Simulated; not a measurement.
# Sr2CuO2Cl2, a composed functional: a self-consistent calculation at fixed positions

Program: an electronic-structure code (development build), plane waves with its own PAW datasets. The cell is strained, with displaced atoms. It was generated, and needn't be a real material.

## Input

Lengths are in Å, energies in eV and positions fractional. Keys for the starting density, mixing and convergence are left out.

```yaml
crystal:
  lattice:
    - [-0.065181, 4.04301, 0.019848]
    - [3.971937, -0.065181, 0.081616]
    - [1.793042, 1.949922, -7.96978]
  atoms:
    - { symbol: Sr, position: [0.346491, 0.36034, 0.214416] }
    - { symbol: Sr, position: [0.605961, 0.618468, 0.80425] }
    - { symbol: Cu, position: [0.974781, 0.98501, 0.005509] }
    - { symbol: O, position: [0.514206, 0.015474, 0.996396] }
    - { symbol: O, position: [0.980257, 0.509834, 0.995054] }
    - { symbol: Cl, position: [0.18366, 0.189807, 0.641729] }
    - { symbol: Cl, position: [0.833855, 0.811592, 0.368378] }
kpoints:
  mp_grid: { grid: [3, 3, 2], shift: [0, 0, 0] }
magnetization:
  spin_polarized: false
scf:
  occupations: { method: cold, width: 0.0775 }
hamiltonian:
  pseudopotentials: { kind: paw }
  xc:
    exchange: pbe
    correlation: pbe
    exx: { coeff: 0.118, omega: 0.316 }
basis:
  ecutwfc: 420
```

## Result

The hybrid ran on the mesh above. Its free energy and density were then corrected to a 5×5×3 mesh, by adding the change that a PBE run showed between the two meshes.

- Free energy: -17018.8778 eV per cell, -2431.2683 eV per atom (its zero depends on the PAW datasets)
- Valence electrons: 65
- k-points at the start of the run: 10
- Spin: not polarised

Electrons near each atom are the smooth valence density's integral over a sphere (radii in Å: Sr 1.40, Cu 1.40, O 0.95, Cl 1.28). The spheres may overlap, only waves up to 11 Å⁻¹ are summed, and the values aren't ionic charges.

| Atom | Electrons |
|---|---|
| Sr 1 | 8.04 |
| Sr 2 | 8.09 |
| Cu 3 | 18.94 |
| O 4 | 5.68 |
| O 5 | 5.68 |
| Cl 6 | 6.25 |
| Cl 7 | 6.25 |

Long-wave Fourier components of the smooth valence density, as the integral over the cell of the density times exp(-iG·r), in electrons:

| h k l | d, Å | Re | Im |
|---|---|---|---|
| 0 0 1 | 8.015 | 26.2 | -0.28 |
| 0 0 2 | 4.008 | 14.8 | 0.74 |
| 1 0 0 | 3.929 | 11.9 | 2.15 |
| 1 0 1 | 3.909 | 8.63 | 1.82 |
| 0 1 0 | 3.889 | 11.1 | 0.76 |
| 0 1 1 | 3.816 | 9.55 | 0.47 |
| 0 1 -1 | 3.250 | 12.4 | 2.28 |
| 1 0 -1 | 3.240 | 12.0 | 5.15 |
| 1 0 2 | 3.207 | 9.25 | 3.33 |
| 0 1 2 | 3.125 | 9.26 | 0.49 |
| 1 -1 0 | 2.879 | 20.9 | 0.45 |
| 1 1 1 | 2.786 | 19.3 | 4.01 |
| 1 -1 1 | 2.728 | 3.45 | -0.23 |
| 1 -1 -1 | 2.691 | 4.12 | 1.15 |

This state isn't known to be the ground state.
